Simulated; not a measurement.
# CuNiPt2, PBE: a self-consistent calculation at fixed positions

Program: an electronic-structure code (development build), plane waves with its own PAW datasets. The cell is a known structure type with other elements put in, then strained and with its atoms displaced. It was generated, and needn't be a real material.

## Input

Lengths are in Å, energies in eV and positions fractional. Keys for the starting density, mixing and convergence are left out.

```yaml
crystal:
  lattice:
    - [3.532821, 0.003757, -0.057027]
    - [-1.763157, 3.065054, 0.027822]
    - [-0.072332, -0.001013, 4.383184]
  atoms:
    - { symbol: Cu, position: [0.058307, 0.991713, 0.056947] }
    - { symbol: Ni, position: [0.062271, 0.050066, 0.523831] }
    - { symbol: Pt, position: [0.394418, 0.679094, 0.220739] }
    - { symbol: Pt, position: [0.623466, 0.186988, 0.730934] }
kpoints:
  mp_grid: { grid: [6, 6, 4], shift: [0.0, 0.5, 0.0] }
magnetization:
  spin_polarized: false
scf:
  occupations: { method: fermi_dirac, width: 0.0175 }
  lower_state_search: "off"
hamiltonian:
  pseudopotentials: { kind: paw }
  xc: pbe
basis:
  ecutwfc: 420
```

## Result

- Free energy: -37503.4030 eV per cell, -9375.8507 eV per atom (its zero depends on the PAW datasets)
- Energy extrapolated to zero smearing: -37503.4006 eV per cell
- Valence electrons: 73
- k-points at the start of the run: 72
- Spin: not polarised

Electrons near each atom are the smooth valence density's integral over a sphere (radii in Å: Cu 1.40, Ni 1.38, Pt 1.40). The spheres may overlap, only waves up to 11 Å⁻¹ are summed, and the values aren't ionic charges.

| Atom | Electrons |
|---|---|
| Cu 1 | 20.76 |
| Ni 2 | 19.80 |
| Pt 3 | 17.80 |
| Pt 4 | 17.85 |

Long-wave Fourier components of the smooth valence density, as its integral over the cell times exp(-iG·r), in electrons:

| h k l | d, Å | Re | Im |
|---|---|---|---|
| 0 0 1 | 4.381 | 0.98 | -3.36 |
| 0 1 0 | 3.067 | 27.2 | -3.66 |
| 1 0 0 | 3.063 | 9.79 | -9.60 |
| 1 -1 0 | 3.058 | 14.5 | -0.50 |
| 1 0 -1 | 2.545 | 12.6 | 0.50 |
| 1 -1 -1 | 2.541 | -10.6 | 6.70 |
| 0 1 -1 | 2.513 | -17.2 | 2.58 |
| 0 1 1 | 2.512 | 16.6 | 11.2 |
| 1 0 1 | 2.478 | -12.6 | -3.59 |
| 1 -1 1 | 2.475 | 9.90 | -10.7 |
| 0 0 2 | 2.191 | 5.72 | -15.8 |
| 1 0 -2 | 1.806 | 27.1 | -0.28 |
| 1 -1 -2 | 1.805 | 23.6 | 0.82 |
| 0 1 -2 | 1.783 | 16.4 | 6.93 |

This state isn't known to be the ground state.
